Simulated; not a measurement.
# K2Ni2O4, PBEsol: a self-consistent calculation at fixed positions

Program: an electronic-structure code (development build), plane waves with its own PAW datasets. The cell is a known structure type with other elements put in, then strained and with its atoms displaced. It was generated, and needn't be a real material.

## Input

Lengths are in Å, energies in eV and positions fractional. Keys for the starting density, mixing and convergence are left out.

```yaml
crystal:
  lattice:
    - [4.297802, 0.023648, -0.069786]
    - [2.117108, -5.815411, -0.12819]
    - [0.086553, -0.086071, -5.452102]
  atoms:
    - { symbol: K, position: [0.224219, 0.433839, 0.746806] }
    - { symbol: K, position: [0.744324, 0.584902, 0.241264] }
    - { symbol: Ni, position: [0.013489, 0.969822, 0.76273] }
    - { symbol: Ni, position: [0.9714, 0.006726, 0.266164] }
    - { symbol: O, position: [0.105256, 0.787334, 0.045125] }
    - { symbol: O, position: [0.877451, 0.255575, 0.508017] }
    - { symbol: O, position: [0.869901, 0.220586, 0.012908] }
    - { symbol: O, position: [0.084517, 0.769609, 0.461806] }
kpoints:
  mp_grid: { grid: [5, 3, 4], shift: [0.5, 0.0, 0.5] }
magnetization:
  spin_polarized: false
scf:
  occupations: { method: fermi_dirac }
  lower_state_search: "off"
hamiltonian:
  pseudopotentials: { kind: paw }
  xc: pbesol
basis:
  ecutwfc: 420
```

## Result

- Free energy: -16882.2874 eV per cell, -2110.2859 eV per atom (its zero depends on the PAW datasets)
- Energy extrapolated to zero smearing: -16882.1490 eV per cell
- Valence electrons: 78
- k-points at the start of the run: 30
- Spin: not polarised

Electrons near each atom are the smooth valence density's integral over a sphere (radii in Å: K 1.40, Ni 1.38, O 0.95). The spheres may overlap, only waves up to 11 Å⁻¹ are summed, and the values aren't ionic charges.

| Atom | Electrons |
|---|---|
| K 1 | 7.92 |
| K 2 | 7.98 |
| Ni 3 | 17.76 |
| Ni 4 | 18.89 |
| O 5 | 5.62 |
| O 6 | 5.50 |
| O 7 | 5.53 |
| O 8 | 5.62 |

Long-wave Fourier components of the smooth valence density, as its integral over the cell times exp(-iG·r), in electrons:

| h k l | d, Å | Re | Im |
|---|---|---|---|
| 0 1 0 | 5.825 | 22.1 | 3.00 |
| 0 0 1 | 5.448 | -0.21 | -3.01 |
| 1 0 0 | 4.046 | 46.4 | 3.09 |
| 0 1 1 | 4.044 | 5.92 | -0.60 |
| 1 1 0 | 4.015 | 38.3 | 4.06 |
| 0 1 -1 | 3.917 | -3.54 | 1.55 |
| 1 1 1 | 3.298 | -6.17 | -2.36 |
| 1 0 1 | 3.279 | 12.4 | -0.99 |
| 1 0 -1 | 3.219 | -14.0 | 0.47 |
| 1 1 -1 | 3.170 | 8.22 | 1.78 |
| 0 2 0 | 2.912 | 14.6 | 4.91 |
| 1 -1 0 | 2.898 | 20.2 | -1.51 |
| 1 2 0 | 2.864 | 23.9 | 5.06 |
| 0 0 2 | 2.724 | -19.0 | 2.55 |

This state isn't known to be the ground state.
